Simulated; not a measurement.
# F6Rb2KCr, PBE: a self-consistent calculation at fixed positions

Program: an electronic-structure code (development build), plane waves with its own PAW datasets. The cell matches entry 1532268 of the Crystallography Open Database, at 0.988 times its volume per atom.

## Input

Lengths are in Å, energies in eV and positions fractional. Keys for the starting density, mixing and convergence are left out.

```yaml
crystal:
  lattice:
    - [0.0, 4.391157, 4.391157]
    - [4.391157, 0.0, 4.391157]
    - [4.391157, 4.391157, 0.0]
  atoms:
    - { symbol: F, position: [0.78, 0.22, 0.22] }
    - { symbol: F, position: [0.22, 0.78, 0.22] }
    - { symbol: F, position: [0.22, 0.78, 0.78] }
    - { symbol: F, position: [0.78, 0.22, 0.78] }
    - { symbol: F, position: [0.22, 0.22, 0.78] }
    - { symbol: F, position: [0.78, 0.78, 0.22] }
    - { symbol: Rb, position: [0.25, 0.25, 0.25] }
    - { symbol: Rb, position: [0.75, 0.75, 0.75] }
    - { symbol: K, position: [0.5, 0.5, 0.5] }
    - { symbol: Cr, position: [0.0, 0.0, 0.0] }
kpoints:
  mp_grid: { grid: [4, 4, 4], shift: [0.0, 0.0, 0.0] }
magnetization:
  spin_polarized: false
scf:
  occupations: { method: fermi_dirac }
  lower_state_search: "off"
hamiltonian:
  pseudopotentials: { kind: paw }
  xc: pbe
basis:
  ecutwfc: 420
```

## Result

- Free energy: -16309.9784 eV per cell, -1630.9978 eV per atom (its zero depends on the PAW datasets)
- Energy extrapolated to zero smearing: -16309.7730 eV per cell
- Valence electrons: 83
- k-points at the start of the run: 8
- Spin: not polarised

Electrons near each atom are the smooth valence density's integral over a sphere (radii in Å: F 0.96, Rb 1.40, K 1.40, Cr 1.40). The spheres may overlap, only waves up to 11 Å⁻¹ are summed, and the values aren't ionic charges.

| Atom | Electrons |
|---|---|
| F 1 | 6.71 |
| F 2 | 6.71 |
| F 3 | 6.71 |
| F 4 | 6.71 |
| F 5 | 6.71 |
| F 6 | 6.71 |
| Rb 7 | 7.45 |
| Rb 8 | 7.45 |
| K 9 | 7.97 |
| Cr 10 | 14.19 |

Long-wave Fourier components of the smooth valence density, as its integral over the cell times exp(-iG·r), in electrons:

| h k l | d, Å | Re | Im |
|---|---|---|---|
| 0 0 1 | 5.071 | 12.0 | 0.00 |
| 0 1 0 | 5.071 | 12.0 | 0.00 |
| 1 0 0 | 5.071 | 12.0 | 0.00 |
| 1 1 1 | 5.071 | 12.0 | 0.00 |
| 0 1 1 | 4.391 | 19.4 | 0.00 |
| 1 0 1 | 4.391 | 19.4 | 0.00 |
| 1 1 0 | 4.391 | 19.4 | 0.00 |
| 1 2 1 | 3.105 | 13.7 | 0.00 |
| 2 1 1 | 3.105 | 13.7 | 0.00 |
| 0 1 -1 | 3.105 | 13.7 | 0.00 |
| 1 0 -1 | 3.105 | 13.7 | 0.00 |
| 1 1 2 | 3.105 | 13.7 | 0.00 |
| 1 -1 0 | 3.105 | 13.7 | 0.00 |
| 0 1 2 | 2.648 | 2.34 | 0.00 |

This state isn't known to be the ground state.
